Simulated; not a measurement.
# Rh3Cr3As3, PBE: a self-consistent calculation at fixed positions

Program: an electronic-structure code (development build), plane waves with its own PAW datasets. The cell is a crystal's, with a point defect. It was generated, and needn't be a real material.

## Input

Lengths are in Å, energies in eV and positions fractional. Keys for the starting density, mixing and convergence are left out.

```yaml
crystal:
  lattice:
    - [6.284986, -0.125373, -0.042998]
    - [-3.25107, 5.532372, 0.070624]
    - [-0.025748, 0.033968, 3.714239]
  atoms:
    - { symbol: Rh, position: [0.261316, 0.008637, 0.969845] }
    - { symbol: Rh, position: [0.743864, 0.730763, 0.025729] }
    - { symbol: Cr, position: [0.014781, 0.256643, 0.993361] }
    - { symbol: Rh, position: [0.574503, 0.996253, 0.495878] }
    - { symbol: Cr, position: [0.428059, 0.414413, 0.542848] }
    - { symbol: Cr, position: [0.993775, 0.577692, 0.47949] }
    - { symbol: As, position: [0.005999, 0.958245, 0.435853] }
    - { symbol: As, position: [0.331415, 0.651847, 0.009433] }
    - { symbol: As, position: [0.71557, 0.363421, 0.983635] }
kpoints:
  mp_grid: { grid: [4, 4, 5], shift: [0.0, 0.0, 0.0] }
magnetization:
  spin_polarized: false
scf:
  occupations: { method: fermi_dirac }
  lower_state_search: "off"
hamiltonian:
  pseudopotentials: { kind: paw }
  xc: pbe
basis:
  ecutwfc: 420
```

## Result

- Free energy: -43909.3262 eV per cell, -4878.8140 eV per atom (its zero depends on the PAW datasets)
- Energy extrapolated to zero smearing: -43909.1137 eV per cell
- Valence electrons: 138
- k-points at the start of the run: 42
- Spin: not polarised

Electrons near each atom are the smooth valence density's integral over a sphere (radii in Å: Rh 1.40, Cr 1.40, As 1.40). The spheres may overlap, only waves up to 11 Å⁻¹ are summed, and the values aren't ionic charges.

| Atom | Electrons |
|---|---|
| Rh 1 | 16.65 |
| Rh 2 | 16.90 |
| Cr 3 | 13.70 |
| Rh 4 | 16.18 |
| Cr 5 | 13.29 |
| Cr 6 | 13.57 |
| As 7 | 14.98 |
| As 8 | 14.59 |
| As 9 | 14.75 |

Long-wave Fourier components of the smooth valence density, as its integral over the cell times exp(-iG·r), in electrons:

| h k l | d, Å | Re | Im |
|---|---|---|---|
| 1 -1 0 | 5.542 | 2.71 | -6.44 |
| 0 1 0 | 5.466 | 2.20 | 5.45 |
| 1 0 0 | 5.355 | 2.60 | 1.49 |
| 0 0 1 | 3.713 | 14.1 | -2.06 |
| 1 -2 0 | 3.207 | 5.24 | -9.40 |
| 2 -1 0 | 3.140 | 9.44 | -4.55 |
| 1 -1 -1 | 3.115 | -1.06 | 4.28 |
| 1 1 0 | 3.099 | 2.13 | -6.86 |
| 0 1 1 | 3.097 | -0.80 | -4.58 |
| 1 -1 1 | 3.056 | 1.78 | 0.04 |
| 1 0 -1 | 3.055 | -3.10 | 6.14 |
| 1 0 1 | 3.048 | 3.80 | -7.62 |
| 0 1 -1 | 3.047 | -13.7 | 2.09 |
| 2 -2 0 | 2.771 | 8.80 | -6.19 |

This state isn't known to be the ground state.
